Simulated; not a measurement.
# Mn2Sn2Ir2, BLYP: a self-consistent calculation at fixed positions

Program: an electronic-structure code (development build), plane waves with its own PAW datasets. The cell is a slab in vacuum. It was generated, and needn't be a real material.

## Input

Lengths are in Å, energies in eV and positions fractional. Keys for the starting density, mixing and convergence are left out.

```yaml
crystal:
  lattice:
    - [6.294111, 0.0, 0.0]
    - [-0.033233, -4.453218, 0.0]
    - [0.0, 0.0, 19.27613566]
  atoms:
    - { symbol: Mn, position: [0.240586, 0.26556, 0.44194221] }
    - { symbol: Mn, position: [0.714684, 0.779961, 0.55781551] }
    - { symbol: Sn, position: [0.498832, 0.749802, 0.44303532] }
    - { symbol: Sn, position: [0.985208, 0.267051, 0.55545061] }
    - { symbol: Ir, position: [0.737534, 0.258977, 0.44095975] }
    - { symbol: Ir, position: [0.23071, 0.76051, 0.55904025] }
kpoints:
  mp_grid: { grid: [3, 4, 1], shift: [0.0, 0.5, 0.0] }
magnetization:
  spin_polarized: false
scf:
  occupations: { method: fermi_dirac }
  lower_state_search: "off"
hamiltonian:
  pseudopotentials: { kind: paw }
  xc: blyp
efield:
  axis: 3
  dipole_correction: true
basis:
  ecutwfc: 420
```

## Result

- Free energy: -43806.5141 eV per cell, -7301.0857 eV per atom (its zero depends on the PAW datasets)
- Energy extrapolated to zero smearing: -43806.1510 eV per cell
- Valence electrons: 92
- k-points at the start of the run: 6
- Spin: not polarised

Electrons near each atom are the smooth valence density's integral over a sphere (radii in Å: Mn 1.40, Sn 1.40, Ir 1.40). The spheres may overlap, only waves up to 11 Å⁻¹ are summed, and the values aren't ionic charges.

| Atom | Electrons |
|---|---|
| Mn 1 | 14.02 |
| Mn 2 | 14.04 |
| Sn 3 | 12.42 |
| Sn 4 | 12.38 |
| Ir 5 | 15.73 |
| Ir 6 | 15.68 |

Long-wave Fourier components of the smooth valence density, as the integral over the cell of the density times exp(-iG·r), in electrons:

| h k l | d, Å | Re | Im |
|---|---|---|---|
| 0 0 1 | 19.276 | -84.8 | -0.14 |
| 0 0 2 | 9.638 | 65.1 | 0.22 |
| 0 0 3 | 6.425 | -37.9 | -0.20 |
| 1 0 0 | 6.294 | -1.60 | 0.78 |
| 1 0 1 | 5.983 | 2.30 | 7.21 |
| 1 0 -1 | 5.983 | 0.59 | -8.68 |
| 1 0 2 | 5.270 | -2.26 | -13.7 |
| 1 0 -2 | 5.270 | 0.19 | 14.9 |
| 0 0 4 | 4.819 | 9.08 | 0.09 |
| 1 0 3 | 4.496 | 1.34 | 17.4 |
| 1 0 -3 | 4.496 | -0.42 | -18.2 |
| 0 1 0 | 4.453 | 0.09 | -0.10 |
| 0 1 1 | 4.339 | -10.9 | 1.57 |
| 0 1 -1 | 4.339 | 10.7 | -1.33 |

This state isn't known to be the ground state. Spin polarisation was switched off, and a magnetic state may lie much lower.
